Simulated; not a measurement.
# Ti2S6Ba2, r2SCAN: a self-consistent calculation at fixed positions

Program: an electronic-structure code (development build), plane waves with its own PAW datasets. The cell is strained, with displaced atoms. It was generated, and needn't be a real material.

## Input

Lengths are in Å, energies in eV and positions fractional. Keys for the starting density, mixing and convergence are left out.

```yaml
crystal:
  lattice:
    - [6.708625, -0.04317, -0.004424]
    - [-3.391699, 5.890758, 0.036007]
    - [-0.003797, 0.03349, 6.013975]
  atoms:
    - { symbol: Ti, position: [0.965158, 0.004629, 0.032181] }
    - { symbol: Ti, position: [0.996273, 0.003012, 0.480319] }
    - { symbol: S, position: [0.184158, 0.3251, 0.242872] }
    - { symbol: S, position: [0.825368, 0.18037, 0.749051] }
    - { symbol: S, position: [0.667326, 0.820709, 0.222184] }
    - { symbol: S, position: [0.855378, 0.668178, 0.735111] }
    - { symbol: S, position: [0.148366, 0.853354, 0.229526] }
    - { symbol: S, position: [0.339452, 0.15865, 0.762603] }
    - { symbol: Ba, position: [0.348689, 0.693267, 0.754943] }
    - { symbol: Ba, position: [0.669077, 0.297916, 0.259298] }
kpoints:
  mp_grid: { grid: [3, 3, 3], shift: [0.5, 0.5, 0.0] }
magnetization:
  spin_polarized: false
scf:
  occupations: { method: gaussian, width: 0.2102 }
  lower_state_search: "off"
hamiltonian:
  pseudopotentials: { kind: paw }
  xc: r2scan
basis:
  ecutwfc: 500
```

## Result

- Free energy: -22390.1355 eV per cell, -2239.0136 eV per atom (its zero depends on the PAW datasets)
- Energy extrapolated to zero smearing: -22390.1012 eV per cell
- Valence electrons: 80
- k-points at the start of the run: 14
- Spin: not polarised

Electrons near each atom are the smooth valence density's integral over a sphere (radii in Å: Ti 1.40, S 1.32, Ba 1.40). The spheres may overlap, only waves up to 11 Å⁻¹ are summed, and the values aren't ionic charges.

| Atom | Electrons |
|---|---|
| Ti 1 | 11.41 |
| Ti 2 | 10.99 |
| S 3 | 5.46 |
| S 4 | 5.35 |
| S 5 | 5.59 |
| S 6 | 5.29 |
| S 7 | 5.50 |
| S 8 | 5.26 |
| Ba 9 | 7.29 |
| Ba 10 | 7.29 |

Long-wave Fourier components of the smooth valence density, as the integral over the cell of the density times exp(-iG·r), in electrons:

| h k l | d, Å | Re | Im |
|---|---|---|---|
| 0 0 1 | 6.014 | 1.31 | -3.05 |
| 0 1 0 | 5.869 | 21.0 | -1.02 |
| 1 -1 0 | 5.856 | 16.6 | 1.56 |
| 1 0 0 | 5.792 | 17.6 | 2.74 |
| 0 1 1 | 4.224 | -2.77 | -2.92 |
| 1 -1 -1 | 4.210 | 1.36 | 7.52 |
| 1 -1 1 | 4.182 | -1.05 | -2.62 |
| 1 0 1 | 4.181 | 2.06 | -2.60 |
| 0 1 -1 | 4.176 | 4.44 | 4.27 |
| 1 0 -1 | 4.162 | -3.30 | 4.06 |
| 1 -2 0 | 3.399 | 17.0 | 0.02 |
| 1 1 0 | 3.361 | 17.0 | 1.58 |
| 2 -1 0 | 3.354 | 16.4 | 0.27 |
| 0 0 2 | 3.007 | -9.20 | -2.51 |

This state isn't known to be the ground state.
